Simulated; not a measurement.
# ScMnS2, PBE +U with spin-orbit coupling: a self-consistent calculation at fixed positions

Program: an electronic-structure code (development build), plane waves with its own PAW datasets. The cell is a known structure type with other elements put in, then strained and with its atoms displaced. It was generated, and needn't be a real material.

## Input

Lengths are in Å, energies in eV and positions fractional. Keys for the starting density, mixing and convergence are left out.

```yaml
crystal:
  lattice:
    - [3.49764, -0.042025, -0.032294]
    - [-1.785215, 3.164545, 0.064568]
    - [-1.819089, 1.16951, 6.538822]
  atoms:
    - { symbol: Sc, position: [0.037861, 0.037182, 0.98467] }
    - { symbol: Mn, position: [0.54034, 0.535118, 0.509463], spin: 4.5, spin_axis: [-0.96269, 0.21776, -0.16066] }
    - { symbol: S, position: [0.238027, 0.793918, 0.679291] }
    - { symbol: S, position: [0.66179, 0.183333, 0.291957] }
kpoints:
  mp_grid: { grid: [6, 6, 3], shift: [0.5, 0.5, 0.5] }
magnetization:
  noncollinear: true
  spin_orbit: true
scf:
  occupations: { method: fermi_dirac }
hamiltonian:
  pseudopotentials: { kind: paw_fr }
  xc: pbe
  hubbard:
    projectors: all-electron-ortho-atomic
    sites: [{ species: Mn, l: d, u: 4.71, j: 0.69 }]
basis:
  ecutwfc: 420
```

## Result

- Free energy: -7841.0068 eV per cell, -1960.2517 eV per atom (its zero depends on the PAW datasets)
- Energy extrapolated to zero smearing: -7840.9811 eV per cell
- Valence electrons: 38
- k-points at the start of the run: 108
- Spin: spinor wavefunctions
- Total spin moment of the cell: about (-2.9, 3.1, 0.4) μB

Electrons near each atom are the smooth valence density's integral over a sphere (radii in Å: Sc 1.40, Mn 1.40, S 1.32). The spheres may overlap, only waves up to 11 Å⁻¹ are summed, and the values aren't ionic charges. The spin moments are the program's own, under a smooth weight round each atom that overlaps its neighbours', so an atom can show some of a neighbour's spin and they needn't add up to the total.

| Atom | Electrons | Spin moment (x, y, z), μB |
|---|---|---|
| Sc 1 | 9.42 | 0.14, -0.14, -0.02 |
| Mn 2 | 14.51 | -2.74, 2.88, 0.40 |
| S 3 | 5.62 | -0.12, 0.13, 0.02 |
| S 4 | 5.50 | -0.08, 0.08, 0.01 |

Eigenvalues of the Hubbard occupation matrices (spin and orbital together):

- Mn 2 3d: 0.06 0.06 0.07 0.15 0.18 0.96 0.97 0.99 0.99 0.99

Long-wave Fourier components of the smooth valence density, as its integral over the cell times exp(-iG·r), in electrons:

| h k l | d, Å | Re | Im |
|---|---|---|---|
| 0 0 1 | 6.503 | -7.68 | 1.37 |
| 0 0 2 | 3.252 | 12.7 | -0.83 |
| 0 1 0 | 3.087 | -2.07 | 0.94 |
| 1 -1 -1 | 3.062 | -2.75 | -0.73 |
| 0 1 1 | 3.018 | 10.9 | -4.68 |
| 1 0 0 | 2.990 | -5.11 | 0.70 |
| 1 -1 0 | 2.917 | 11.4 | -1.62 |
| 1 0 -1 | 2.890 | 11.6 | -4.94 |
| 1 -1 -2 | 2.645 | 18.5 | -0.07 |
| 0 1 -1 | 2.605 | 17.7 | -3.38 |
| 1 0 1 | 2.571 | 17.8 | -2.15 |
| 0 1 2 | 2.485 | -2.11 | 3.13 |
| 1 0 -2 | 2.392 | -1.54 | -0.57 |
| 1 -1 1 | 2.385 | -2.42 | 1.73 |

This state isn't known to be the ground state.
